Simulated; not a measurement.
# Cu2As2Ni, r2SCAN: a self-consistent calculation at fixed positions

Program: an electronic-structure code (development build), plane waves with its own PAW datasets. The cell is a known structure type with other elements put in, at an estimated volume. It was generated, and needn't be a real material.

## Input

Lengths are in Å, energies in eV and positions fractional. Keys for the starting density, mixing and convergence are left out.

```yaml
crystal:
  lattice:
    - [4.032955, 0.0, 0.0]
    - [-2.016478, 3.492643, 0.0]
    - [0.0, 0.0, 6.466109]
  atoms:
    - { symbol: Cu, position: [0.3333, 0.6667, 0.36944] }
    - { symbol: Cu, position: [0.6667, 0.3333, 0.63056] }
    - { symbol: As, position: [0.3333, 0.6667, 0.76793] }
    - { symbol: As, position: [0.6667, 0.3333, 0.23207] }
    - { symbol: Ni, position: [0.0, 0.0, 0.0] }
kpoints:
  mp_grid: { grid: [5, 5, 3], shift: [0.0, 0.0, 0.0] }
magnetization:
  spin_polarized: true
  magnetic_field: 2.72
scf:
  occupations: { method: fermi_dirac }
hamiltonian:
  pseudopotentials: { kind: paw }
  xc: r2scan
basis:
  ecutwfc: 500
```

## Result

- Free energy: -28835.7659 eV per cell, -5767.1532 eV per atom (its zero depends on the PAW datasets)
- Energy extrapolated to zero smearing: -28835.7260 eV per cell
- Valence electrons: 86
- k-points at the start of the run: 24
- Spin: collinear
- Total spin moment of the cell: about 0.9 μB

Electrons near each atom are the smooth valence density's integral over a sphere (radii in Å: Cu 1.40, As 1.40, Ni 1.38). The spheres may overlap, only waves up to 11 Å⁻¹ are summed, and the values aren't ionic charges. The spin moments are the program's own, from other spheres that don't overlap.

| Atom | Electrons | Spin moment, μB |
|---|---|---|
| Cu 1 | 18.43 | -0.03 |
| Cu 2 | 18.43 | -0.03 |
| As 3 | 14.06 | -0.03 |
| As 4 | 14.06 | -0.03 |
| Ni 5 | 17.03 | 1.05 |

Long-wave Fourier components of the smooth valence density, as its integral over the cell times exp(-iG·r), in electrons:

| h k l | d, Å | Re | Im |
|---|---|---|---|
| 0 0 1 | 6.466 | -4.45 | 0.00 |
| 0 1 0 | 3.493 | -12.0 | 0.00 |
| 1 0 0 | 3.493 | -12.0 | 0.00 |
| 1 -1 0 | 3.493 | -12.0 | 0.00 |
| 0 0 2 | 3.233 | -8.58 | 0.00 |
| 0 1 1 | 3.073 | 23.6 | 0.00 |
| 0 1 -1 | 3.073 | 21.5 | 0.00 |
| 1 0 1 | 3.073 | 21.5 | 0.00 |
| 1 0 -1 | 3.073 | 23.6 | 0.00 |
| 1 -1 1 | 3.073 | 23.7 | 0.00 |
| 1 -1 -1 | 3.073 | 21.5 | 0.00 |
| 0 1 2 | 2.373 | -4.48 | 0.00 |
| 0 1 -2 | 2.373 | 46.4 | 0.00 |
| 1 0 2 | 2.373 | 46.4 | 0.00 |

This state isn't known to be the ground state.
